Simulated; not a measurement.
# Si2Ag2, PBEsol: a self-consistent calculation at fixed positions

Program: an electronic-structure code (development build), plane waves with its own PAW datasets. The cell is a crystal's, with a point defect. It was generated, and needn't be a real material.

## Input

Lengths are in Å, energies in eV and positions fractional. Keys for the starting density, mixing and convergence are left out.

```yaml
crystal:
  lattice:
    - [-0.012336, 4.119068, 0.142068]
    - [4.09535, -0.012336, 0.082743]
    - [1.934094, 1.868941, -5.230164]
  atoms:
    - { symbol: Si, position: [0.359111, 0.38172, 0.239695] }
    - { symbol: Si, position: [0.631856, 0.544866, 0.793352] }
    - { symbol: Ag, position: [0.68118, 0.269913, 0.525218] }
    - { symbol: Ag, position: [0.184802, 0.729435, 0.562332] }
kpoints:
  mp_grid: { grid: [5, 5, 4], shift: [0.5, 0.0, 0.5] }
magnetization:
  spin_polarized: false
scf:
  occupations: { method: cold, width: 0.1701 }
  lower_state_search: "off"
hamiltonian:
  pseudopotentials: { kind: paw }
  xc: pbesol
basis:
  ecutwfc: 420
```

## Result

- Free energy: -16284.6046 eV per cell, -4071.1511 eV per atom (its zero depends on the PAW datasets)
- Energy extrapolated to zero smearing: -16284.6035 eV per cell
- Valence electrons: 46
- k-points at the start of the run: 50
- Spin: not polarised

Electrons near each atom are the smooth valence density's integral over a sphere (radii in Å: Si 1.40, Ag 1.40). The spheres may overlap, only waves up to 11 Å⁻¹ are summed, and the values aren't ionic charges.

| Atom | Electrons |
|---|---|
| Si 1 | 3.20 |
| Si 2 | 3.67 |
| Ag 3 | 18.38 |
| Ag 4 | 18.28 |

Long-wave Fourier components of the smooth valence density, as its integral over the cell times exp(-iG·r), in electrons:

| h k l | d, Å | Re | Im |
|---|---|---|---|
| 0 0 1 | 5.330 | -30.5 | 8.80 |
| 1 0 0 | 3.928 | -2.67 | -0.19 |
| 0 1 0 | 3.874 | -6.77 | -0.71 |
| 0 1 1 | 3.770 | -1.78 | -0.38 |
| 1 0 1 | 3.750 | 0.79 | 0.75 |
| 1 -1 0 | 2.913 | -20.5 | -10.3 |
| 1 1 1 | 2.889 | -22.3 | -3.32 |
| 1 0 -1 | 2.785 | -0.94 | -1.48 |
| 0 1 -1 | 2.739 | 5.94 | 1.78 |
| 0 0 2 | 2.665 | 17.8 | -11.4 |
| 0 1 2 | 2.631 | 2.84 | -1.17 |
| 1 1 0 | 2.626 | 20.7 | 9.27 |
| 1 0 2 | 2.601 | -4.91 | 0.53 |
| 1 -1 -1 | 2.578 | 16.8 | 14.2 |

This state isn't known to be the ground state.
